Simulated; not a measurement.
# Ge4Ir4Ce4, PBE: a self-consistent calculation at fixed positions

Program: an electronic-structure code (development build), plane waves with its own PAW datasets. The cell is strained, with displaced atoms. It was generated, and needn't be a real material.

## Input

Lengths are in Å, energies in eV and positions fractional. Keys for the starting density, mixing and convergence are left out.

```yaml
crystal:
  lattice:
    - [6.874976, -0.002753, 0.005226]
    - [-0.001703, 4.237307, -0.002208]
    - [0.005596, -0.003823, 7.357847]
  atoms:
    - { symbol: Ge, position: [0.316106, 0.245931, 0.410164] }
    - { symbol: Ge, position: [0.1719, 0.768967, 0.92696] }
    - { symbol: Ge, position: [0.80972, 0.251654, 0.090035] }
    - { symbol: Ge, position: [0.662997, 0.754734, 0.582959] }
    - { symbol: Ir, position: [0.706955, 0.262022, 0.409552] }
    - { symbol: Ir, position: [0.788011, 0.7602, 0.906972] }
    - { symbol: Ir, position: [0.215292, 0.247831, 0.081919] }
    - { symbol: Ir, position: [0.281649, 0.744578, 0.590324] }
    - { symbol: Ce, position: [0.989561, 0.245227, 0.70607] }
    - { symbol: Ce, position: [0.513946, 0.749109, 0.198371] }
    - { symbol: Ce, position: [0.488781, 0.255388, 0.802117] }
    - { symbol: Ce, position: [0.004229, 0.753384, 0.286754] }
kpoints:
  mp_grid: { grid: [3, 4, 3], shift: [0.0, 0.5, 0.0] }
magnetization:
  spin_polarized: false
scf:
  occupations: { method: fermi_dirac, width: 0.1348 }
  lower_state_search: "off"
hamiltonian:
  pseudopotentials: { kind: paw }
  xc: pbe
basis:
  ecutwfc: 420
```

## Result

- Free energy: -91232.8277 eV per cell, -7602.7356 eV per atom (its zero depends on the PAW datasets)
- Energy extrapolated to zero smearing: -91232.3709 eV per cell
- Valence electrons: 172
- k-points at the start of the run: 18
- Spin: not polarised

Electrons near each atom are the smooth valence density's integral over a sphere (radii in Å: Ge 1.40, Ir 1.40, Ce 1.40). The spheres may overlap, only waves up to 11 Å⁻¹ are summed, and the values aren't ionic charges.

| Atom | Electrons |
|---|---|
| Ge 1 | 13.38 |
| Ge 2 | 13.55 |
| Ge 3 | 13.48 |
| Ge 4 | 13.44 |
| Ir 5 | 16.29 |
| Ir 6 | 16.31 |
| Ir 7 | 16.32 |
| Ir 8 | 16.25 |
| Ce 9 | 9.56 |
| Ce 10 | 9.59 |
| Ce 11 | 9.58 |
| Ce 12 | 9.56 |

Long-wave Fourier components of the smooth valence density, as its integral over the cell times exp(-iG·r), in electrons:

| h k l | d, Å | Re | Im |
|---|---|---|---|
| 0 0 1 | 7.358 | 2.06 | -0.90 |
| 1 0 0 | 6.875 | -1.25 | 0.07 |
| 1 0 1 | 5.027 | 20.3 | 0.30 |
| 1 0 -1 | 5.020 | 19.1 | -0.46 |
| 0 1 0 | 4.237 | 1.54 | -0.08 |
| 0 0 2 | 3.679 | 21.1 | -0.47 |
| 0 1 -1 | 3.674 | 25.3 | -1.12 |
| 0 1 1 | 3.670 | -20.7 | 1.15 |
| 1 -1 0 | 3.608 | 1.40 | -1.98 |
| 1 1 0 | 3.606 | 1.30 | -0.17 |
| 2 0 0 | 3.438 | -43.1 | -3.91 |
| 1 0 2 | 3.246 | -6.06 | -2.17 |
| 1 -1 1 | 3.242 | 3.20 | -1.11 |
| 1 0 -2 | 3.242 | 4.72 | -3.20 |

This state isn't known to be the ground state.
